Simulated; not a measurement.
# Sn2Mn2F12, r2SCAN: a self-consistent calculation at fixed positions

Program: an electronic-structure code (development build), plane waves with its own PAW datasets. The cell is a slab in vacuum. It was generated, and needn't be a real material.

## Input

Lengths are in Å, energies in eV and positions fractional. Keys for the starting density, mixing and convergence are left out.

```yaml
crystal:
  lattice:
    - [5.3439, 0.0, 0.0]
    - [-0.238977, 5.488448, 0.0]
    - [0.0, 0.0, 19.857835]
  atoms:
    - { symbol: Sn, position: [0.676691, 0.718132, 0.115713] }
    - { symbol: Sn, position: [0.164251, 0.185404, 0.304504] }
    - { symbol: Mn, position: [0.180055, 0.202918, 0.116738] }
    - { symbol: Mn, position: [0.624558, 0.766432, 0.304743] }
    - { symbol: F, position: [0.358451, 0.880444, 0.177406] }
    - { symbol: F, position: [0.822754, 0.353769, 0.367059] }
    - { symbol: F, position: [0.354731, 0.204755, 0.015905] }
    - { symbol: F, position: [0.816295, 0.737, 0.204412] }
    - { symbol: F, position: [0.777349, 0.006559, 0.10479] }
    - { symbol: F, position: [0.265211, 0.548225, 0.271186] }
    - { symbol: F, position: [0.03852, 0.542343, 0.083218] }
    - { symbol: F, position: [0.463898, 0.061943, 0.277375] }
    - { symbol: F, position: [0.4724, 0.689242, 0.053729] }
    - { symbol: F, position: [0.955666, 0.172504, 0.23385] }
    - { symbol: F, position: [0.508065, 0.295644, 0.160891] }
    - { symbol: F, position: [0.023414, 0.838798, 0.351329] }
kpoints:
  mp_grid: { grid: [4, 4, 1], shift: [0.0, 0.5, 0.0] }
magnetization:
  spin_polarized: false
scf:
  occupations: { method: methfessel_paxton, width: 0.2825 }
  lower_state_search: "off"
hamiltonian:
  pseudopotentials: { kind: paw }
  xc: r2scan
basis:
  ecutwfc: 500
```

## Result

- Free energy: -29589.9179 eV per cell, -1849.3699 eV per atom (its zero depends on the PAW datasets)
- Energy extrapolated to zero smearing: -29589.9141 eV per cell
- Valence electrons: 142
- k-points at the start of the run: 8
- Spin: not polarised

Electrons near each atom are the smooth valence density's integral over a sphere (radii in Å: Sn 1.40, Mn 1.40, F 0.96). The spheres may overlap, only waves up to 11 Å⁻¹ are summed, and the values aren't ionic charges.

| Atom | Electrons |
|---|---|
| Sn 1 | 14.05 |
| Sn 2 | 12.73 |
| Mn 3 | 13.73 |
| Mn 4 | 13.81 |
| F 5 | 6.68 |
| F 6 | 6.59 |
| F 7 | 6.55 |
| F 8 | 6.76 |
| F 9 | 6.95 |
| F 10 | 6.66 |
| F 11 | 6.65 |
| F 12 | 6.81 |
| F 13 | 6.92 |
| F 14 | 6.81 |
| F 15 | 6.65 |
| F 16 | 6.64 |

Long-wave Fourier components of the smooth valence density, as its integral over the cell times exp(-iG·r), in electrons:

| h k l | d, Å | Re | Im |
|---|---|---|---|
| 0 0 1 | 19.858 | 35.3 | -107 |
| 0 0 2 | 9.929 | -36.2 | -27.2 |
| 0 0 3 | 6.619 | 11.6 | -10.7 |
| 0 1 0 | 5.488 | 11.5 | 1.07 |
| 1 0 0 | 5.339 | -5.17 | -3.66 |
| 0 1 1 | 5.290 | 3.04 | -12.3 |
| 0 1 -1 | 5.290 | -2.67 | 10.4 |
| 1 0 1 | 5.156 | -11.2 | -4.83 |
| 1 0 -1 | 5.156 | -10.5 | -7.74 |
| 0 0 4 | 4.965 | -17.6 | -37.8 |
| 0 1 2 | 4.803 | -9.53 | -3.83 |
| 0 1 -2 | 4.803 | -11.5 | -2.89 |
| 1 0 2 | 4.702 | -2.90 | 7.25 |
| 1 0 -2 | 4.702 | 0.17 | -10.2 |

This state isn't known to be the ground state.
